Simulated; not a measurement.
# TbIr2Os2, PBE: a self-consistent calculation at fixed positions

Program: an electronic-structure code (development build), plane waves with its own PAW datasets. The cell is a known structure type with other elements put in, then strained and with its atoms displaced. It was generated, and needn't be a real material.

## Input

Lengths are in Å, energies in eV and positions fractional. Keys for the starting density, mixing and convergence are left out.

```yaml
crystal:
  lattice:
    - [-0.023384, 4.068913, 0.001653]
    - [4.089692, -0.023384, 0.056257]
    - [1.96713, 2.020824, -4.89595]
  atoms:
    - { symbol: Tb, position: [0.038972, 0.947024, 0.977743] }
    - { symbol: Ir, position: [0.394413, 0.465162, 0.221864] }
    - { symbol: Ir, position: [0.611382, 0.599878, 0.782089] }
    - { symbol: Os, position: [0.780915, 0.258062, 0.477536] }
    - { symbol: Os, position: [0.277387, 0.7776, 0.477969] }
kpoints:
  mp_grid: { grid: [5, 5, 4], shift: [0.5, 0.5, 0.5] }
magnetization:
  spin_polarized: false
scf:
  occupations: { method: fermi_dirac }
  lower_state_search: "off"
hamiltonian:
  pseudopotentials: { kind: paw }
  xc: pbe
basis:
  ecutwfc: 420
```

## Result

- Free energy: -56575.5619 eV per cell, -11315.1124 eV per atom (its zero depends on the PAW datasets)
- Energy extrapolated to zero smearing: -56575.1698 eV per cell
- Valence electrons: 85
- k-points at the start of the run: 50
- Spin: not polarised

Electrons near each atom are the smooth valence density's integral over a sphere (radii in Å: Tb 1.40, Ir 1.40, Os 1.40). The spheres may overlap, only waves up to 11 Å⁻¹ are summed, and the values aren't ionic charges.

| Atom | Electrons |
|---|---|
| Tb 1 | 17.12 |
| Ir 2 | 17.18 |
| Ir 3 | 16.73 |
| Os 4 | 15.26 |
| Os 5 | 15.45 |

Long-wave Fourier components of the smooth valence density, as its integral over the cell times exp(-iG·r), in electrons:

| h k l | d, Å | Re | Im |
|---|---|---|---|
| 0 0 1 | 4.923 | -4.85 | -1.45 |
| 0 1 0 | 3.813 | -7.18 | 8.83 |
| 1 0 0 | 3.762 | -5.10 | -2.97 |
| 1 0 1 | 3.759 | -4.94 | -0.90 |
| 0 1 1 | 3.740 | -2.67 | 9.06 |
| 1 -1 0 | 2.901 | 10.2 | -1.48 |
| 1 1 1 | 2.868 | 11.5 | 0.97 |
| 0 1 -1 | 2.594 | 13.0 | 1.54 |
| 1 0 -1 | 2.556 | 17.0 | -3.78 |
| 1 0 2 | 2.553 | 18.3 | -0.02 |
| 0 1 2 | 2.526 | 20.2 | 3.35 |
| 1 -1 1 | 2.520 | 30.6 | -1.98 |
| 1 1 0 | 2.499 | 30.8 | -4.97 |
| 1 -1 -1 | 2.479 | 20.4 | -9.74 |

This state isn't known to be the ground state.
